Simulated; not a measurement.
# Ge4Pd4, r2SCAN: a self-consistent calculation at fixed positions

Program: an electronic-structure code (development build), plane waves with its own PAW datasets. The cell is a known structure type with other elements put in, then strained and with its atoms displaced. It was generated, and needn't be a real material.

## Input

Lengths are in Å, energies in eV and positions fractional. Keys for the starting density, mixing and convergence are left out.

```yaml
crystal:
  lattice:
    - [4.883112, -0.002381, -0.001915]
    - [-0.002381, 4.889686, -0.004275]
    - [-0.001915, -0.004275, 4.900349]
  atoms:
    - { symbol: Ge, position: [0.794522, 0.798879, 0.864561] }
    - { symbol: Ge, position: [0.689608, 0.172876, 0.289881] }
    - { symbol: Ge, position: [0.342628, 0.666549, 0.129664] }
    - { symbol: Ge, position: [0.133715, 0.302896, 0.67636] }
    - { symbol: Pd, position: [0.140296, 0.173362, 0.136341] }
    - { symbol: Pd, position: [0.400681, 0.842809, 0.633619] }
    - { symbol: Pd, position: [0.651765, 0.347262, 0.908388] }
    - { symbol: Pd, position: [0.844335, 0.623656, 0.351372] }
kpoints:
  mp_grid: { grid: [4, 4, 4], shift: [0.0, 0.0, 0.0] }
magnetization:
  spin_polarized: false
scf:
  occupations: { method: tetrahedron }
  lower_state_search: "off"
hamiltonian:
  pseudopotentials: { kind: paw }
  xc: r2scan
basis:
  ecutwfc: 500
```

## Result

- Free energy: -45153.7665 eV per cell, -5644.2208 eV per atom (its zero depends on the PAW datasets)
- Valence electrons: 128
- k-points at the start of the run: 36
- Spin: not polarised

Electrons near each atom are the smooth valence density's integral over a sphere (radii in Å: Ge 1.40, Pd 1.40). The spheres may overlap, only waves up to 11 Å⁻¹ are summed, and the values aren't ionic charges.

| Atom | Electrons |
|---|---|
| Ge 1 | 13.45 |
| Ge 2 | 13.78 |
| Ge 3 | 13.19 |
| Ge 4 | 13.09 |
| Pd 5 | 17.68 |
| Pd 6 | 17.59 |
| Pd 7 | 18.01 |
| Pd 8 | 17.62 |

Long-wave Fourier components of the smooth valence density, as its integral over the cell times exp(-iG·r), in electrons:

| h k l | d, Å | Re | Im |
|---|---|---|---|
| 0 0 1 | 4.900 | 11.2 | -4.70 |
| 0 1 0 | 4.890 | -4.83 | -2.67 |
| 1 0 0 | 4.883 | -2.69 | 8.04 |
| 0 1 -1 | 3.464 | 1.95 | -12.2 |
| 1 0 -1 | 3.460 | -5.78 | 10.2 |
| 0 1 1 | 3.458 | -7.47 | -6.91 |
| 1 0 1 | 3.458 | 1.13 | -4.91 |
| 1 -1 0 | 3.457 | -0.97 | 2.24 |
| 1 1 0 | 3.454 | -5.36 | -18.2 |
| 1 -1 1 | 2.826 | 8.45 | 2.05 |
| 1 1 -1 | 2.825 | 11.7 | 12.8 |
| 1 -1 -1 | 2.824 | 18.0 | -4.93 |
| 1 1 1 | 2.821 | 20.8 | -2.86 |
| 0 0 2 | 2.450 | -15.4 | -3.87 |

This state isn't known to be the ground state.
